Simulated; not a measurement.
# Ga3Mg3Pr3, PBE: a self-consistent calculation at fixed positions

Program: an electronic-structure code (development build), plane waves with its own PAW datasets. The cell is a known structure type with other elements put in, at an estimated volume. It was generated, and needn't be a real material.

## Input

Lengths are in Å, energies in eV and positions fractional. Keys for the starting density, mixing and convergence are left out.

```yaml
crystal:
  lattice:
    - [7.4524154, 0.0, 0.0]
    - [-3.7262077, 6.45398543, 0.0]
    - [0.0, 0.0, 4.50556445]
  atoms:
    - { symbol: Ga, position: [0.3333, 0.6667, 0.5], spin: 0.0 }
    - { symbol: Ga, position: [0.6667, 0.3333, 0.5], spin: 0.0 }
    - { symbol: Ga, position: [0.0, 0.0, 0.0], spin: 0.0 }
    - { symbol: Mg, position: [0.2415, 0.0, 0.5], spin: 0.0 }
    - { symbol: Mg, position: [0.7585, 0.7585, 0.5], spin: 0.0 }
    - { symbol: Mg, position: [0.0, 0.2415, 0.5], spin: 0.0 }
    - { symbol: Pr, position: [0.57829, 0.0, 0.0], spin: 2.0 }
    - { symbol: Pr, position: [0.42171, 0.42171, 0.0], spin: -2.0 }
    - { symbol: Pr, position: [0.0, 0.57829, 0.0], spin: 2.0 }
kpoints:
  mp_grid: { grid: [3, 3, 4], shift: [0.0, 0.0, 0.0] }
magnetization:
  spin_polarized: true
scf:
  occupations: { method: fermi_dirac }
hamiltonian:
  pseudopotentials: { kind: paw }
  xc: pbe
basis:
  ecutwfc: 420
```

## Result

- Free energy: -37928.1507 eV per cell, -4214.2390 eV per atom (its zero depends on the PAW datasets)
- Energy extrapolated to zero smearing: -37927.8406 eV per cell
- Valence electrons: 108
- k-points at the start of the run: 19 (the crystal's symmetry wasn't imposed)
- Spin: collinear
- Total spin moment of the cell: about 2.3 μB

Electrons near each atom are the smooth valence density's integral over a sphere (radii in Å: Ga 1.40, Mg 1.40, Pr 1.40). The spheres may overlap, only waves up to 11 Å⁻¹ are summed, and the values aren't ionic charges. The spin moments are the program's own, from other spheres that don't overlap.

| Atom | Electrons | Spin moment, μB |
|---|---|---|
| Ga 1 | 12.09 | -0.01 |
| Ga 2 | 12.09 | -0.01 |
| Ga 3 | 12.07 | -0.01 |
| Mg 4 | 8.96 | 0.00 |
| Mg 5 | 8.96 | 0.00 |
| Mg 6 | 8.96 | 0.00 |
| Pr 7 | 10.46 | 2.16 |
| Pr 8 | 10.46 | -2.18 |
| Pr 9 | 10.46 | 2.16 |

Long-wave Fourier components of the smooth valence density, as its integral over the cell times exp(-iG·r), in electrons:

| h k l | d, Å | Re | Im |
|---|---|---|---|
| 0 1 0 | 6.454 | 1.94 | 0.00 |
| 1 0 0 | 6.454 | 1.94 | 0.00 |
| 1 -1 0 | 6.454 | 1.92 | 0.00 |
| 0 0 1 | 4.506 | -9.98 | 0.00 |
| 1 1 0 | 3.726 | 14.9 | -1.73 |
| 1 -2 0 | 3.726 | 14.9 | -1.73 |
| 2 -1 0 | 3.726 | 14.9 | 1.73 |
| 0 1 1 | 3.694 | 6.18 | -0.01 |
| 0 1 -1 | 3.694 | 6.18 | 0.01 |
| 1 0 1 | 3.694 | 6.18 | 0.01 |
| 1 0 -1 | 3.694 | 6.18 | -0.01 |
| 1 -1 1 | 3.694 | 6.19 | 0.00 |
| 1 -1 -1 | 3.694 | 6.19 | 0.00 |
| 0 2 0 | 3.227 | 5.67 | 0.00 |

This state isn't known to be the ground state. An open f shell has many self-consistent states, and a run often ends in a higher one.
